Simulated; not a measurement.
# Sc2V6, PBE: a self-consistent calculation at fixed positions

Program: an electronic-structure code (development build), plane waves with its own PAW datasets. The cell is a known structure type with other elements put in, at an estimated volume. It was generated, and needn't be a real material.

## Input

Lengths are in Å, energies in eV and positions fractional. Keys for the starting density, mixing and convergence are left out.

```yaml
crystal:
  lattice:
    - [2.741026, 4.747596, 0.0]
    - [-2.741026, 4.747596, 0.0]
    - [0.0, 0.0, 4.202907]
  atoms:
    - { symbol: Sc, position: [0.3333, 0.3334, 0.25] }
    - { symbol: Sc, position: [0.6666, 0.6667, 0.75] }
    - { symbol: V, position: [0.833, 0.833, 0.25] }
    - { symbol: V, position: [0.167, 0.666, 0.75] }
    - { symbol: V, position: [0.334, 0.833, 0.25] }
    - { symbol: V, position: [0.167, 0.167, 0.75] }
    - { symbol: V, position: [0.833, 0.334, 0.25] }
    - { symbol: V, position: [0.666, 0.167, 0.75] }
kpoints:
  mp_grid: { grid: [4, 4, 4], shift: [0.0, 0.0, 0.0] }
magnetization:
  spin_polarized: false
scf:
  occupations: { method: fermi_dirac }
  lower_state_search: "off"
hamiltonian:
  pseudopotentials: { kind: paw }
  xc: pbe
basis:
  ecutwfc: 420
```

## Result

- Free energy: -21741.7139 eV per cell, -2717.7142 eV per atom (its zero depends on the PAW datasets)
- Energy extrapolated to zero smearing: -21741.5234 eV per cell
- Valence electrons: 100
- k-points at the start of the run: 21
- Spin: not polarised

Electrons near each atom are the smooth valence density's integral over a sphere (radii in Å: Sc 1.40, V 1.40). The spheres may overlap, only waves up to 11 Å⁻¹ are summed, and the values aren't ionic charges.

| Atom | Electrons |
|---|---|
| Sc 1 | 10.27 |
| Sc 2 | 10.27 |
| V 3 | 12.55 |
| V 4 | 12.55 |
| V 5 | 12.55 |
| V 6 | 12.55 |
| V 7 | 12.55 |
| V 8 | 12.55 |

Long-wave Fourier components of the smooth valence density, as its integral over the cell times exp(-iG·r), in electrons:

| h k l | d, Å | Re | Im |
|---|---|---|---|
| 0 1 0 | 4.748 | 1.95 | 0.00 |
| 1 0 0 | 4.748 | 1.95 | 0.00 |
| 1 1 0 | 4.748 | 1.96 | 0.00 |
| 0 1 1 | 3.147 | 3.51 | 0.00 |
| 0 1 -1 | 3.147 | -3.51 | 0.00 |
| 1 0 1 | 3.147 | 3.51 | 0.00 |
| 1 0 -1 | 3.147 | -3.51 | 0.00 |
| 1 1 1 | 3.147 | -3.51 | 0.00 |
| 1 1 -1 | 3.147 | 3.51 | 0.00 |
| 1 -1 0 | 2.741 | -3.83 | 0.01 |
| 1 2 0 | 2.741 | -3.83 | 0.00 |
| 2 1 0 | 2.741 | -3.83 | 0.00 |
| 0 2 0 | 2.374 | -25.7 | 0.00 |
| 2 0 0 | 2.374 | -25.7 | 0.00 |

This state isn't known to be the ground state.
